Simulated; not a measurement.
# TbBi2ClO4, r2SCAN: a self-consistent calculation at fixed positions

Program: an electronic-structure code (development build), plane waves with its own PAW datasets. The cell is disordered. It was generated, and needn't be a real material.

## Input

Lengths are in Å, energies in eV and positions fractional. Keys for the starting density, mixing and convergence are left out.

```yaml
crystal:
  lattice:
    - [5.338065, 0.44998, 0.301618]
    - [-0.425114, 5.556941, -0.459783]
    - [-0.427746, -1.242295, 5.003932]
  atoms:
    - { symbol: Tb, position: [0.284922, 0.253805, 0.43188] }
    - { symbol: Bi, position: [0.75046, 0.626802, 0.380068] }
    - { symbol: Bi, position: [0.844576, 0.134332, 0.900143] }
    - { symbol: Cl, position: [0.341091, 0.811233, 0.74812] }
    - { symbol: O, position: [0.133864, 0.791002, 0.162826] }
    - { symbol: O, position: [0.960569, 0.693129, 0.821026] }
    - { symbol: O, position: [0.500711, 0.435388, 0.959371] }
    - { symbol: O, position: [0.152172, 0.46474, 0.961728] }
kpoints:
  mp_grid: { grid: [4, 4, 4], shift: [0.0, 0.5, 0.0] }
magnetization:
  spin_polarized: false
scf:
  occupations: { method: fermi_dirac, width: 0.0118 }
  lower_state_search: standard
hamiltonian:
  pseudopotentials: { kind: paw }
  xc: r2scan
total_charge: 2
basis:
  ecutwfc: 500
```

## Result

- Free energy: -38139.0449 eV per cell, -4767.3806 eV per atom (its zero depends on the PAW datasets)
- Energy extrapolated to zero smearing: -38139.0435 eV per cell
- Valence electrons: 78
- k-points at the start of the run: 32
- Spin: not polarised

Electrons near each atom are the smooth valence density's integral over a sphere (radii in Å: Tb 1.40, Bi 1.40, Cl 1.28, O 0.95). The spheres may overlap, only waves up to 11 Å⁻¹ are summed, and the values aren't ionic charges.

| Atom | Electrons |
|---|---|
| Tb 1 | 16.39 |
| Bi 2 | 12.45 |
| Bi 3 | 12.50 |
| Cl 4 | 6.07 |
| O 5 | 5.31 |
| O 6 | 5.38 |
| O 7 | 5.37 |
| O 8 | 5.32 |

Long-wave Fourier components of the smooth valence density, as its integral over the cell times exp(-iG·r), in electrons:

| h k l | d, Å | Re | Im |
|---|---|---|---|
| 1 0 0 | 5.359 | 6.72 | -5.49 |
| 0 1 0 | 5.313 | -9.47 | -3.55 |
| 0 0 1 | 4.910 | 2.68 | 1.04 |
| 0 1 -1 | 4.344 | 1.83 | -3.39 |
| 1 -1 0 | 3.797 | 12.7 | -5.56 |
| 1 1 0 | 3.749 | -5.09 | 5.44 |
| 1 0 -1 | 3.713 | 11.5 | 3.46 |
| 1 0 1 | 3.534 | 5.12 | 8.57 |
| 1 1 -1 | 3.432 | 27.9 | -0.85 |
| 1 -1 1 | 3.321 | -26.6 | -0.27 |
| 0 1 1 | 3.149 | 0.35 | 6.92 |
| 1 -1 -1 | 2.763 | -5.16 | 19.4 |
| 0 2 -1 | 2.718 | 11.7 | -0.41 |
| 2 0 0 | 2.679 | -14.5 | 7.95 |

This state isn't known to be the ground state.
